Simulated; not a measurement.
# Th4Mg8, PBE: a self-consistent calculation at fixed positions

Program: an electronic-structure code (development build), plane waves with its own PAW datasets. The cell is strained, with displaced atoms. It was generated, and needn't be a real material.

## Input

Lengths are in Å, energies in eV and positions fractional. Keys for the starting density, mixing and convergence are left out.

```yaml
crystal:
  lattice:
    - [-4.301175, 8.594959, 4.246631]
    - [4.252537, -0.005046, 4.208085]
    - [4.291027, 4.314174, -0.043536]
  atoms:
    - { symbol: Th, position: [0.007687, 0.000875, 0.005435] }
    - { symbol: Th, position: [0.493334, 0.509593, 0.99847] }
    - { symbol: Th, position: [0.127144, 0.362591, 0.238352] }
    - { symbol: Th, position: [0.627601, 0.868593, 0.257828] }
    - { symbol: Mg, position: [0.320519, 0.939721, 0.605858] }
    - { symbol: Mg, position: [0.817335, 0.423647, 0.627135] }
    - { symbol: Mg, position: [0.058584, 0.684592, 0.631739] }
    - { symbol: Mg, position: [0.561705, 0.191881, 0.622228] }
    - { symbol: Mg, position: [0.309638, 0.932766, 0.118975] }
    - { symbol: Mg, position: [0.818832, 0.443127, 0.121934] }
    - { symbol: Mg, position: [0.312502, 0.439914, 0.613216] }
    - { symbol: Mg, position: [0.817477, 0.960178, 0.61939] }
kpoints:
  mp_grid: { grid: [2, 4, 4], shift: [0.5, 0.5, 0.0] }
magnetization:
  spin_polarized: false
scf:
  occupations: { method: fermi_dirac }
  lower_state_search: "off"
hamiltonian:
  pseudopotentials: { kind: paw }
  xc: pbe
basis:
  ecutwfc: 420
```

## Result

- Free energy: -68324.9947 eV per cell, -5693.7496 eV per atom (its zero depends on the PAW datasets)
- Energy extrapolated to zero smearing: -68324.7976 eV per cell
- Valence electrons: 128
- k-points at the start of the run: 16
- Spin: not polarised

Electrons near each atom are the smooth valence density's integral over a sphere (radii in Å: Th 1.40, Mg 1.40). The spheres may overlap, only waves up to 11 Å⁻¹ are summed, and the values aren't ionic charges.

| Atom | Electrons |
|---|---|
| Th 1 | 8.50 |
| Th 2 | 8.49 |
| Th 3 | 8.51 |
| Th 4 | 8.48 |
| Mg 5 | 9.00 |
| Mg 6 | 8.99 |
| Mg 7 | 8.99 |
| Mg 8 | 8.99 |
| Mg 9 | 9.00 |
| Mg 10 | 8.99 |
| Mg 11 | 9.00 |
| Mg 12 | 9.00 |

Long-wave Fourier components of the smooth valence density, as its integral over the cell times exp(-iG·r), in electrons:

| h k l | d, Å | Re | Im |
|---|---|---|---|
| 1 0 0 | 9.895 | 0.70 | -1.03 |
| 1 0 1 | 5.204 | 0.64 | -0.81 |
| 0 1 1 | 5.145 | -0.19 | 0.90 |
| 0 1 0 | 5.111 | 0.36 | -1.25 |
| 0 0 1 | 4.977 | -9.52 | 7.91 |
| 2 0 0 | 4.948 | -7.46 | 10.8 |
| 1 -1 0 | 4.918 | -9.49 | -7.04 |
| 1 1 1 | 4.910 | -10.8 | -8.86 |
| 2 0 1 | 4.307 | -0.52 | 0.00 |
| 1 -1 -1 | 4.284 | 1.21 | 1.62 |
| 1 1 0 | 4.239 | 1.10 | -1.14 |
| 1 0 -1 | 3.946 | 2.31 | -0.88 |
| 2 -1 0 | 3.927 | -1.15 | -2.00 |
| 2 1 1 | 3.904 | -3.93 | -1.76 |

This state isn't known to be the ground state.
